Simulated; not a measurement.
# Pb3Na, a composed functional: a self-consistent calculation at fixed positions

Program: an electronic-structure code (development build), plane waves with its own PAW datasets. The cell is a known structure type with other elements put in, then strained and with its atoms displaced. It was generated, and needn't be a real material.

## Input

Lengths are in Å, energies in eV and positions fractional. Keys for the starting density, mixing and convergence are left out.

```yaml
crystal:
  lattice:
    - [4.88083, 0.020338, -0.007584]
    - [0.020338, 4.848697, 0.009842]
    - [-0.007692, 0.009981, 4.935792]
  atoms:
    - { symbol: Pb, position: [0.51006, 0.493815, 0.993514] }
    - { symbol: Pb, position: [0.996716, 0.492622, 0.467674] }
    - { symbol: Pb, position: [0.495376, 0.997923, 0.496761] }
    - { symbol: Na, position: [0.993994, 0.005317, 0.999422] }
kpoints:
  mp_grid: { grid: [4, 4, 4], shift: [0.5, 0.0, 0.0] }
magnetization:
  spin_polarized: false
scf:
  occupations: { method: fermi_dirac }
  lower_state_search: "off"
hamiltonian:
  pseudopotentials: { kind: paw }
  xc: { exchange: rpw86, correlation: lyp }
basis:
  ecutwfc: 420
```

## Result

- Free energy: -37421.8604 eV per cell, -9355.4651 eV per atom (its zero depends on the PAW datasets)
- Energy extrapolated to zero smearing: -37421.8268 eV per cell
- Valence electrons: 51
- k-points at the start of the run: 32
- Spin: not polarised

Electrons near each atom are the smooth valence density's integral over a sphere (radii in Å: Pb 1.40, Na 1.40). The spheres may overlap, only waves up to 11 Å⁻¹ are summed, and the values aren't ionic charges.

| Atom | Electrons |
|---|---|
| Pb 1 | 12.03 |
| Pb 2 | 12.03 |
| Pb 3 | 12.03 |
| Na 4 | 8.28 |

Long-wave Fourier components of the smooth valence density, as the integral over the cell of the density times exp(-iG·r), in electrons:

| h k l | d, Å | Re | Im |
|---|---|---|---|
| 0 0 1 | 4.936 | -2.82 | -1.93 |
| 1 0 0 | 4.881 | -2.97 | 0.88 |
| 0 1 0 | 4.848 | -2.97 | -1.03 |
| 1 0 -1 | 3.476 | -1.43 | 2.77 |
| 0 1 1 | 3.466 | -1.83 | 0.92 |
| 1 0 1 | 3.465 | -1.40 | -1.00 |
| 1 1 0 | 3.454 | -1.55 | -1.11 |
| 0 1 -1 | 3.452 | -1.69 | -1.51 |
| 1 -1 0 | 3.425 | -1.60 | -0.28 |
| 1 1 1 | 2.831 | 27.2 | 2.47 |
| 1 1 -1 | 2.829 | 27.4 | -1.25 |
| 1 -1 -1 | 2.821 | 27.1 | -2.17 |
| 1 -1 1 | 2.808 | 27.1 | 1.53 |
| 0 0 2 | 2.468 | 23.2 | 3.08 |

This state isn't known to be the ground state.
